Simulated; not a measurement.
# Cl2N2Zr2, a composed functional: a self-consistent calculation at fixed positions

Program: an electronic-structure code (development build), plane waves with its own PAW datasets. The cell is disordered. It was generated, and needn't be a real material.

## Input

Lengths are in Å, energies in eV and positions fractional. Keys for the starting density, mixing and convergence are left out.

```yaml
crystal:
  lattice:
    - [4.371906, -0.008436, -0.115436]
    - [0.239027, 5.12424, 0.123804]
    - [0.308813, 1.264126, 4.723839]
  atoms:
    - { symbol: Cl, position: [0.285095, 0.760059, 0.908209] }
    - { symbol: Cl, position: [0.308058, 0.120186, 0.111711] }
    - { symbol: "N", position: [0.770285, 0.628501, 0.569045] }
    - { symbol: "N", position: [0.172607, 0.807783, 0.478286] }
    - { symbol: Zr, position: [0.792215, 0.460306, 0.119288] }
    - { symbol: Zr, position: [0.776141, 0.071745, 0.723384] }
kpoints:
  mp_grid: { grid: [4, 4, 4], shift: [0.0, 0.0, 0.0] }
magnetization:
  spin_polarized: false
scf:
  occupations: { method: fermi_dirac }
  lower_state_search: "off"
hamiltonian:
  pseudopotentials: { kind: paw }
  xc: { exchange: r2scan, correlation: pbe }
basis:
  ecutwfc: 500
```

## Result

- Free energy: -11320.9571 eV per cell, -1886.8262 eV per atom (its zero depends on the PAW datasets)
- Energy extrapolated to zero smearing: -11320.8766 eV per cell
- Valence electrons: 48
- k-points at the start of the run: 36
- Spin: not polarised

Electrons near each atom are the smooth valence density's integral over a sphere (radii in Å: Cl 1.28, N 1.02, Zr 1.40). The spheres may overlap, only waves up to 11 Å⁻¹ are summed, and the values aren't ionic charges.

| Atom | Electrons |
|---|---|
| Cl 1 | 6.47 |
| Cl 2 | 6.39 |
| N 3 | 4.50 |
| N 4 | 4.42 |
| Zr 5 | 9.87 |
| Zr 6 | 9.87 |

Long-wave Fourier components of the smooth valence density, as the integral over the cell of the density times exp(-iG·r), in electrons:

| h k l | d, Å | Re | Im |
|---|---|---|---|
| 0 1 0 | 4.917 | 2.08 | 2.91 |
| 0 0 1 | 4.697 | 5.04 | 3.26 |
| 1 0 0 | 4.368 | 3.06 | 7.14 |
| 0 1 1 | 4.009 | -5.94 | 2.61 |
| 1 1 0 | 3.324 | 4.61 | -5.74 |
| 1 0 1 | 3.240 | -6.94 | -2.24 |
| 1 -1 0 | 3.210 | -7.24 | -7.54 |
| 1 0 -1 | 3.158 | 1.41 | -2.77 |
| 1 1 1 | 3.031 | -9.53 | 0.08 |
| 0 1 -1 | 2.999 | 0.65 | -11.1 |
| 1 -1 -1 | 2.882 | 6.84 | -0.76 |
| 0 2 1 | 2.486 | 6.98 | 0.29 |
| 1 1 -1 | 2.478 | 5.27 | -8.17 |
| 1 -1 1 | 2.467 | -10.5 | -1.94 |

This state isn't known to be the ground state.
